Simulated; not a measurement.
# V5Sr, r2SCAN0: a self-consistent calculation at fixed positions

Program: an electronic-structure code (development build), plane waves with its own PAW datasets. The cell is a known structure type with other elements put in, at an estimated volume. It was generated, and needn't be a real material.

## Input

Lengths are in Å, energies in eV and positions fractional. Keys for the starting density, mixing and convergence are left out.

```yaml
crystal:
  lattice:
    - [5.273092, 0.0, 0.0]
    - [-2.636546, 4.566632, 0.0]
    - [0.0, 0.0, 4.067327]
  atoms:
    - { symbol: V, position: [0.3333, 0.6667, 0.0], spin: 2.0 }
    - { symbol: V, position: [0.6666, 0.3333, 0.0], spin: 2.0 }
    - { symbol: Sr, position: [0.0, 0.0, 0.0] }
    - { symbol: V, position: [0.5, 0.0, 0.5], spin: 2.0 }
    - { symbol: V, position: [0.5, 0.5, 0.5], spin: 2.0 }
    - { symbol: V, position: [0.0, 0.5, 0.5], spin: 2.0 }
kpoints:
  mp_grid: { grid: [4, 4, 5], shift: [0, 0, 0] }
magnetization:
  spin_polarized: true
scf:
  occupations: { method: gaussian, width: 0.149 }
hamiltonian:
  pseudopotentials: { kind: paw }
  xc: r2scan0
basis:
  ecutwfc: 500
```

## Result

- Free energy: -18126.1100 eV per cell, -3021.0183 eV per atom (its zero depends on the PAW datasets)
- Energy extrapolated to zero smearing: -18126.1093 eV per cell
- Valence electrons: 75
- k-points at the start of the run: 21
- Spin: collinear
- Total spin moment of the cell: about 2.6 μB

Electrons near each atom are the smooth valence density's integral over a sphere (radii in Å: V 1.40, Sr 1.40). The spheres may overlap, only waves up to 11 Å⁻¹ are summed, and the values aren't ionic charges. The spin moments are the program's own, from other spheres that don't overlap.

| Atom | Electrons | Spin moment, μB |
|---|---|---|
| V 1 | 12.50 | 2.07 |
| V 2 | 12.50 | 2.07 |
| Sr 3 | 8.27 | 0.04 |
| V 4 | 12.53 | -2.07 |
| V 5 | 12.47 | 2.07 |
| V 6 | 12.53 | -2.07 |

Long-wave Fourier components of the smooth valence density, as its integral over the cell times exp(-iG·r), in electrons:

| h k l | d, Å | Re | Im |
|---|---|---|---|
| 0 1 0 | 4.567 | -14.2 | 0.00 |
| 1 0 0 | 4.567 | -14.2 | 0.00 |
| 1 -1 0 | 4.567 | -14.4 | 0.00 |
| 0 0 1 | 4.067 | -3.76 | 0.00 |
| 0 1 1 | 3.037 | 4.78 | 0.00 |
| 0 1 -1 | 3.037 | 4.78 | 0.00 |
| 1 0 1 | 3.037 | 4.78 | 0.00 |
| 1 0 -1 | 3.037 | 4.78 | 0.00 |
| 1 -1 1 | 3.037 | 4.77 | 0.00 |
| 1 -1 -1 | 3.037 | 4.77 | 0.00 |
| 1 1 0 | 2.636 | 11.6 | 0.00 |
| 1 -2 0 | 2.636 | 11.6 | 0.00 |
| 2 -1 0 | 2.636 | 11.6 | 0.01 |
| 0 2 0 | 2.283 | 16.3 | 0.00 |

This state isn't known to be the ground state.
